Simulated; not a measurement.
# F4Ni2, r2SCAN +U: a self-consistent calculation at fixed positions

Program: an electronic-structure code (development build), plane waves with its own PAW datasets. The cell is a known structure type with other elements put in, at an estimated volume. It was generated, and needn't be a real material.

## Input

Lengths are in Å, energies in eV and positions fractional. Keys for the starting density, mixing and convergence are left out.

```yaml
crystal:
  lattice:
    - [4.66362667, 0.0, 0.0]
    - [0.0, 4.66362667, 0.0]
    - [0.0, 0.0, 3.00748024]
  atoms:
    - { symbol: F, position: [0.327, 0.327, 0.0], spin: 0.0 }
    - { symbol: F, position: [0.173, 0.827, 0.5], spin: 0.0 }
    - { symbol: F, position: [0.673, 0.673, 0.0], spin: 0.0 }
    - { symbol: F, position: [0.827, 0.173, 0.5], spin: 0.0 }
    - { symbol: Ni, position: [0.0, 0.0, 0.0], spin: 2.0 }
    - { symbol: Ni, position: [0.5, 0.5, 0.5], spin: -2.0 }
kpoints:
  mp_grid: { grid: [4, 4, 6], shift: [0.5, 0.5, 0.5] }
magnetization:
  spin_polarized: true
scf:
  occupations: { method: fermi_dirac }
hamiltonian:
  pseudopotentials: { kind: paw }
  xc: r2scan
  hubbard: { projectors: atomic, sites: [{ species: Ni, l: d, u_eff: 4.96 }] }
basis:
  ecutwfc: 500
```

## Result

- Free energy: -14929.3072 eV per cell, -2488.2179 eV per atom (its zero depends on the PAW datasets)
- Energy extrapolated to zero smearing: -14929.3072 eV per cell
- Valence electrons: 64
- k-points at the start of the run: 18
- Spin: collinear
- Total spin moment of the cell: about 0.0 μB

Electrons near each atom are the smooth valence density's integral over a sphere (radii in Å: F 0.96, Ni 1.38). The spheres may overlap, only waves up to 11 Å⁻¹ are summed, and the values aren't ionic charges. The spin moments are the program's own, from other spheres that don't overlap.

| Atom | Electrons | Spin moment, μB |
|---|---|---|
| F 1 | 6.82 | -0.03 |
| F 2 | 6.82 | 0.03 |
| F 3 | 6.82 | -0.03 |
| F 4 | 6.82 | 0.03 |
| Ni 5 | 17.98 | 1.74 |
| Ni 6 | 17.98 | -1.74 |

Long-wave Fourier components of the smooth valence density, as its integral over the cell times exp(-iG·r), in electrons:

| h k l | d, Å | Re | Im |
|---|---|---|---|
| 1 1 0 | 3.298 | 32.8 | 0.00 |
| 1 -1 0 | 3.298 | 32.8 | 0.00 |
| 0 1 1 | 2.527 | 15.4 | 0.00 |
| 0 1 -1 | 2.527 | 15.4 | 0.00 |
| 1 0 1 | 2.527 | 15.4 | 0.00 |
| 1 0 -1 | 2.527 | 15.4 | 0.00 |
| 0 2 0 | 2.332 | 13.0 | 0.00 |
| 2 0 0 | 2.332 | 13.0 | 0.00 |
| 1 1 1 | 2.222 | -14.0 | 0.00 |
| 1 1 -1 | 2.222 | -14.0 | 0.00 |
| 1 -1 1 | 2.222 | 14.0 | 0.00 |
| 1 -1 -1 | 2.222 | 14.0 | 0.00 |
| 1 2 0 | 2.086 | 12.3 | 0.00 |
| 1 -2 0 | 2.086 | -12.3 | 0.00 |

This state isn't known to be the ground state.
